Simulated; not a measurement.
# Ca8O7, LDA: a self-consistent calculation at fixed positions

Program: an electronic-structure code (development build), plane waves with its own PAW datasets. The cell is a crystal's, with a point defect. It was generated, and needn't be a real material.

## Input

Lengths are in Å, energies in eV and positions fractional. Keys for the starting density, mixing and convergence are left out.

```yaml
crystal:
  lattice:
    - [0.0, 4.79885404, 4.79885404]
    - [4.79885404, 0.0, 4.79885404]
    - [4.79885404, 4.79885404, 0.0]
  atoms:
    - { symbol: Ca, position: [0.0, 0.0, 0.0] }
    - { symbol: Ca, position: [0.011143113, 0.011143113, 0.488856887], spin: 0.1667 }
    - { symbol: Ca, position: [0.011143113, 0.488856887, 0.011143113], spin: 0.1667 }
    - { symbol: Ca, position: [0.011143113, 0.488856887, 0.488856887], spin: 0.1667 }
    - { symbol: Ca, position: [0.488856887, 0.011143113, 0.011143113], spin: 0.1667 }
    - { symbol: Ca, position: [0.488856887, 0.011143113, 0.488856887], spin: 0.1667 }
    - { symbol: Ca, position: [0.488856887, 0.488856887, 0.011143113], spin: 0.1667 }
    - { symbol: Ca, position: [0.5, 0.5, 0.5] }
    - { symbol: O, position: [0.25, 0.25, 0.25] }
    - { symbol: O, position: [0.25, 0.25, 0.75] }
    - { symbol: O, position: [0.25, 0.75, 0.25] }
    - { symbol: O, position: [0.25, 0.75, 0.75] }
    - { symbol: O, position: [0.75, 0.25, 0.25] }
    - { symbol: O, position: [0.75, 0.25, 0.75] }
    - { symbol: O, position: [0.75, 0.75, 0.25] }
kpoints:
  mp_grid: { grid: [3, 3, 3], shift: [0.0, 0.0, 0.0] }
magnetization:
  spin_polarized: true
scf:
  occupations: { method: fermi_dirac, width: 0.0285 }
hamiltonian:
  pseudopotentials: { kind: paw }
  xc: lda
basis:
  ecutwfc: 420
total_charge: 1
```

## Result

- Free energy: -18103.1276 eV per cell, -1206.8752 eV per atom (its zero depends on the PAW datasets)
- Energy extrapolated to zero smearing: -18103.1273 eV per cell
- Valence electrons: 121
- k-points at the start of the run: 4
- Spin: collinear
- Total spin moment of the cell: about 1.0 μB

Electrons near each atom are the smooth valence density's integral over a sphere (radii in Å: Ca 1.40, O 0.95). The spheres may overlap, only waves up to 11 Å⁻¹ are summed, and the values aren't ionic charges. The spin moments are the program's own, from other spheres that don't overlap.

| Atom | Electrons | Spin moment, μB |
|---|---|---|
| Ca 1 | 8.66 | 0.00 |
| Ca 2 | 8.65 | 0.02 |
| Ca 3 | 8.65 | 0.02 |
| Ca 4 | 8.65 | 0.02 |
| Ca 5 | 8.65 | 0.02 |
| Ca 6 | 8.65 | 0.02 |
| Ca 7 | 8.65 | 0.02 |
| Ca 8 | 8.66 | 0.00 |
| O 9 | 5.69 | 0.01 |
| O 10 | 5.61 | 0.01 |
| O 11 | 5.61 | 0.01 |
| O 12 | 5.61 | 0.01 |
| O 13 | 5.61 | 0.01 |
| O 14 | 5.61 | 0.01 |
| O 15 | 5.61 | 0.01 |

Long-wave Fourier components of the smooth valence density, as its integral over the cell times exp(-iG·r), in electrons:

| h k l | d, Å | Re | Im |
|---|---|---|---|
| 0 1 0 | 5.541 | 0.00 | -9.04 |
| 1 0 0 | 5.541 | 0.00 | -9.04 |
| 1 1 1 | 5.541 | 0.00 | 9.04 |
| 0 0 1 | 5.541 | 0.00 | -9.04 |
| 0 1 1 | 4.799 | 5.51 | 0.00 |
| 1 0 1 | 4.799 | 5.51 | 0.00 |
| 1 1 0 | 4.799 | 5.51 | 0.00 |
| 1 -1 0 | 3.393 | -4.63 | 0.00 |
| 1 2 1 | 3.393 | -4.63 | 0.00 |
| 2 1 1 | 3.393 | -4.63 | 0.00 |
| 0 1 -1 | 3.393 | -4.63 | 0.00 |
| 1 0 -1 | 3.393 | -4.63 | 0.00 |
| 1 1 2 | 3.393 | -4.63 | 0.00 |
| 0 2 1 | 2.894 | 0.00 | 3.67 |

This state isn't known to be the ground state.
